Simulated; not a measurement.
# Bi2K6, ωPBEh: a self-consistent calculation at fixed positions

Program: an electronic-structure code (development build), plane waves with its own PAW datasets. The cell is a known structure type with other elements put in, then strained and with its atoms displaced. It was generated, and needn't be a real material.

## Input

Lengths are in Å, energies in eV and positions fractional. Keys for the starting density, mixing and convergence are left out.

```yaml
crystal:
  lattice:
    - [6.056245, 0.091157, -0.104272]
    - [-2.949178, 5.250337, 0.067766]
    - [-0.184792, 0.031985, 10.616633]
  atoms:
    - { symbol: Bi, position: [0.448596, 0.743038, 0.264667] }
    - { symbol: Bi, position: [0.714532, 0.309309, 0.787255] }
    - { symbol: K, position: [0.076, 0.995672, 0.278702] }
    - { symbol: K, position: [0.050655, 0.04097, 0.708509] }
    - { symbol: K, position: [0.337142, 0.595792, 0.607746] }
    - { symbol: K, position: [0.678278, 0.303554, 0.099719] }
    - { symbol: K, position: [0.294956, 0.700285, 0.918648] }
    - { symbol: K, position: [0.592989, 0.284162, 0.417234] }
kpoints:
  mp_grid: { grid: [2, 2, 1], shift: [0, 0, 0] }
magnetization:
  spin_polarized: false
scf:
  occupations: { method: fermi_dirac, width: 0.0103 }
hamiltonian:
  pseudopotentials: { kind: paw }
  xc: wpbeh
basis:
  ecutwfc: 420
```

## Result

The hybrid ran on the mesh above. Its free energy and density were then corrected to a 4×4×2 mesh, by adding the change that a PBE run showed between the two meshes.

- Free energy: -34014.6760 eV per cell, -4251.8345 eV per atom (its zero depends on the PAW datasets)
- Valence electrons: 84
- k-points at the start of the run: 4
- Spin: not polarised

Electrons near each atom are the smooth valence density's integral over a sphere (radii in Å: Bi 1.40, K 1.40). The spheres may overlap, only waves up to 11 Å⁻¹ are summed, and the values aren't ionic charges.

| Atom | Electrons |
|---|---|
| Bi 1 | 12.94 |
| Bi 2 | 12.92 |
| K 3 | 7.87 |
| K 4 | 7.86 |
| K 5 | 7.84 |
| K 6 | 7.85 |
| K 7 | 7.84 |
| K 8 | 7.86 |

Long-wave Fourier components of the smooth valence density, as the integral over the cell of the density times exp(-iG·r), in electrons:

| h k l | d, Å | Re | Im |
|---|---|---|---|
| 0 0 1 | 10.612 | -1.34 | -0.20 |
| 1 0 0 | 5.323 | -16.2 | 0.15 |
| 0 0 2 | 5.306 | -25.0 | 5.32 |
| 0 1 0 | 5.294 | -3.04 | -3.60 |
| 1 -1 0 | 5.187 | -14.0 | 0.54 |
| 1 0 -1 | 4.811 | 4.88 | -5.63 |
| 0 1 1 | 4.750 | 9.49 | -6.39 |
| 0 1 -1 | 4.724 | -13.1 | 6.42 |
| 1 -1 -1 | 4.722 | -13.6 | 2.22 |
| 1 0 1 | 4.707 | -2.16 | 14.7 |
| 1 -1 1 | 4.600 | -8.33 | -6.47 |
| 1 0 -2 | 3.810 | -2.24 | 1.92 |
| 1 -1 -2 | 3.772 | -10.6 | 4.62 |
| 0 1 2 | 3.760 | -10.7 | 0.31 |

This state isn't known to be the ground state.
